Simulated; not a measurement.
# Dy4Zr6Ga6, a composed functional: a self-consistent calculation at fixed positions

Program: an electronic-structure code (development build), plane waves with its own PAW datasets. The cell is a known structure type with other elements put in, at an estimated volume. It was generated, and needn't be a real material.

## Input

Lengths are in Å, energies in eV and positions fractional. Keys for the starting density, mixing and convergence are left out.

```yaml
crystal:
  lattice:
    - [8.417054, 0.0, 0.0]
    - [-4.208527, 7.289387, 0.0]
    - [0.0, 0.0, 5.854054]
  atoms:
    - { symbol: Dy, position: [0.3333, 0.6667, 0.0] }
    - { symbol: Dy, position: [0.6666, 0.3333, 0.5] }
    - { symbol: Dy, position: [0.6667, 0.3333, 0.0] }
    - { symbol: Dy, position: [0.3334, 0.6667, 0.5] }
    - { symbol: Zr, position: [0.239, 0.0, 0.25] }
    - { symbol: Zr, position: [0.239, 0.239, 0.75] }
    - { symbol: Zr, position: [0.0, 0.239, 0.25] }
    - { symbol: Zr, position: [0.761, 0.0, 0.75] }
    - { symbol: Zr, position: [0.761, 0.761, 0.25] }
    - { symbol: Zr, position: [0.0, 0.761, 0.75] }
    - { symbol: Ga, position: [0.61, 0.0, 0.25] }
    - { symbol: Ga, position: [0.61, 0.61, 0.75] }
    - { symbol: Ga, position: [0.0, 0.61, 0.25] }
    - { symbol: Ga, position: [0.39, 0.0, 0.75] }
    - { symbol: Ga, position: [0.39, 0.39, 0.25] }
    - { symbol: Ga, position: [0.0, 0.39, 0.75] }
kpoints:
  mp_grid: { grid: [3, 3, 3], shift: [0.0, 0.0, 0.5] }
magnetization:
  spin_polarized: false
scf:
  occupations: { method: fermi_dirac, width: 0.0321 }
hamiltonian:
  pseudopotentials: { kind: paw }
  xc: { exchange: r2scan, correlation: pbe }
basis:
  ecutwfc: 500
```

## Result

- Free energy: -90358.4285 eV per cell, -5647.4018 eV per atom (its zero depends on the PAW datasets)
- Energy extrapolated to zero smearing: -90358.3399 eV per cell
- Valence electrons: 230
- k-points at the start of the run: 14 (the crystal's symmetry wasn't imposed)
- Spin: not polarised

Electrons near each atom are the smooth valence density's integral over a sphere (radii in Å: Dy 1.40, Zr 1.40, Ga 1.40). The spheres may overlap, only waves up to 11 Å⁻¹ are summed, and the values aren't ionic charges.

| Atom | Electrons |
|---|---|
| Dy 1 | 17.96 |
| Dy 2 | 17.96 |
| Dy 3 | 17.96 |
| Dy 4 | 17.96 |
| Zr 5 | 9.75 |
| Zr 6 | 9.75 |
| Zr 7 | 9.75 |
| Zr 8 | 9.75 |
| Zr 9 | 9.75 |
| Zr 10 | 9.75 |
| Ga 11 | 12.19 |
| Ga 12 | 12.19 |
| Ga 13 | 12.19 |
| Ga 14 | 12.19 |
| Ga 15 | 12.19 |
| Ga 16 | 12.19 |

Long-wave Fourier components of the smooth valence density, as its integral over the cell times exp(-iG·r), in electrons:

| h k l | d, Å | Re | Im |
|---|---|---|---|
| 0 1 0 | 7.289 | -25.7 | 0.00 |
| 1 0 0 | 7.289 | -25.7 | 0.00 |
| 1 -1 0 | 7.289 | -25.7 | 0.00 |
| 0 0 1 | 5.854 | 0.00 | 0.06 |
| 1 1 0 | 4.208 | 18.8 | 0.00 |
| 1 -2 0 | 4.208 | 18.8 | 0.00 |
| 2 -1 0 | 4.208 | 18.8 | 0.00 |
| 0 2 0 | 3.645 | -14.9 | 0.00 |
| 2 0 0 | 3.645 | -14.9 | 0.00 |
| 2 -2 0 | 3.645 | -14.9 | 0.00 |
| 1 1 1 | 3.417 | 19.3 | 0.00 |
| 1 1 -1 | 3.417 | -19.3 | 0.00 |
| 1 -2 1 | 3.417 | 19.3 | 0.00 |
| 1 -2 -1 | 3.417 | -19.3 | 0.00 |

This state isn't known to be the ground state.
